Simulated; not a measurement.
# Se8SnCl6, a composed functional: a self-consistent calculation at fixed positions

Program: an electronic-structure code (development build), plane waves with its own PAW datasets. The cell is a known structure type with other elements put in, at an estimated volume. It was generated, and needn't be a real material.

## Input

Lengths are in Å, energies in eV and positions fractional. Keys for the starting density, mixing and convergence are left out.

```yaml
crystal:
  lattice:
    - [7.169877, 0.0, 0.0]
    - [0.037547, 7.169778, 0.0]
    - [0.037547, 0.037349, 7.169679]
  atoms:
    - { symbol: Se, position: [0.37939, 0.12593, 0.74358] }
    - { symbol: Se, position: [0.74358, 0.37939, 0.12593] }
    - { symbol: Se, position: [0.12593, 0.74358, 0.37939] }
    - { symbol: Se, position: [0.62061, 0.87407, 0.25642] }
    - { symbol: Se, position: [0.25642, 0.62061, 0.87407] }
    - { symbol: Se, position: [0.87407, 0.25642, 0.62061] }
    - { symbol: Se, position: [0.24117, 0.24117, 0.24117] }
    - { symbol: Se, position: [0.75883, 0.75883, 0.75883] }
    - { symbol: Sn, position: [0.0, 0.0, 0.0] }
    - { symbol: Cl, position: [0.22509, 0.41632, 0.56109] }
    - { symbol: Cl, position: [0.56109, 0.22509, 0.41632] }
    - { symbol: Cl, position: [0.41632, 0.56109, 0.22509] }
    - { symbol: Cl, position: [0.77491, 0.58368, 0.43891] }
    - { symbol: Cl, position: [0.43891, 0.77491, 0.58368] }
    - { symbol: Cl, position: [0.58368, 0.43891, 0.77491] }
kpoints:
  mp_grid: { grid: [3, 3, 3], shift: [0.5, 0.5, 0.5] }
magnetization:
  spin_polarized: false
scf:
  occupations: { method: fermi_dirac, width: 0.0693 }
  lower_state_search: "off"
hamiltonian:
  pseudopotentials: { kind: paw }
  xc: { exchange: r2scan, correlation: pbe }
basis:
  ecutwfc: 500
```

## Result

- Free energy: -56347.6162 eV per cell, -3756.5077 eV per atom (its zero depends on the PAW datasets)
- Energy extrapolated to zero smearing: -56347.5359 eV per cell
- Valence electrons: 184
- k-points at the start of the run: 6
- Spin: not polarised

Electrons near each atom are the smooth valence density's integral over a sphere (radii in Å: Se 1.40, Sn 1.40, Cl 1.28). The spheres may overlap, only waves up to 11 Å⁻¹ are summed, and the values aren't ionic charges.

| Atom | Electrons |
|---|---|
| Se 1 | 14.64 |
| Se 2 | 14.64 |
| Se 3 | 14.64 |
| Se 4 | 14.64 |
| Se 5 | 14.64 |
| Se 6 | 14.64 |
| Se 7 | 14.73 |
| Se 8 | 14.73 |
| Sn 9 | 11.84 |
| Cl 10 | 6.13 |
| Cl 11 | 6.13 |
| Cl 12 | 6.13 |
| Cl 13 | 6.13 |
| Cl 14 | 6.13 |
| Cl 15 | 6.13 |

Long-wave Fourier components of the smooth valence density, as its integral over the cell times exp(-iG·r), in electrons:

| h k l | d, Å | Re | Im |
|---|---|---|---|
| 0 0 1 | 7.170 | -8.02 | 0.00 |
| 1 0 0 | 7.170 | -8.02 | 0.00 |
| 0 1 0 | 7.170 | -8.02 | 0.00 |
| 0 1 1 | 5.083 | 1.02 | 0.00 |
| 1 0 1 | 5.083 | 1.02 | 0.00 |
| 1 1 0 | 5.083 | 1.02 | 0.00 |
| 1 0 -1 | 5.057 | 4.56 | 0.00 |
| 1 -1 0 | 5.057 | 4.56 | 0.00 |
| 0 1 -1 | 5.057 | 4.56 | 0.00 |
| 1 1 1 | 4.161 | 14.6 | 0.00 |
| 1 1 -1 | 4.132 | 15.3 | 0.00 |
| 1 -1 -1 | 4.132 | 15.3 | 0.00 |
| 1 -1 1 | 4.132 | 15.3 | 0.00 |
| 0 0 2 | 3.585 | -34.9 | 0.00 |

This state isn't known to be the ground state.
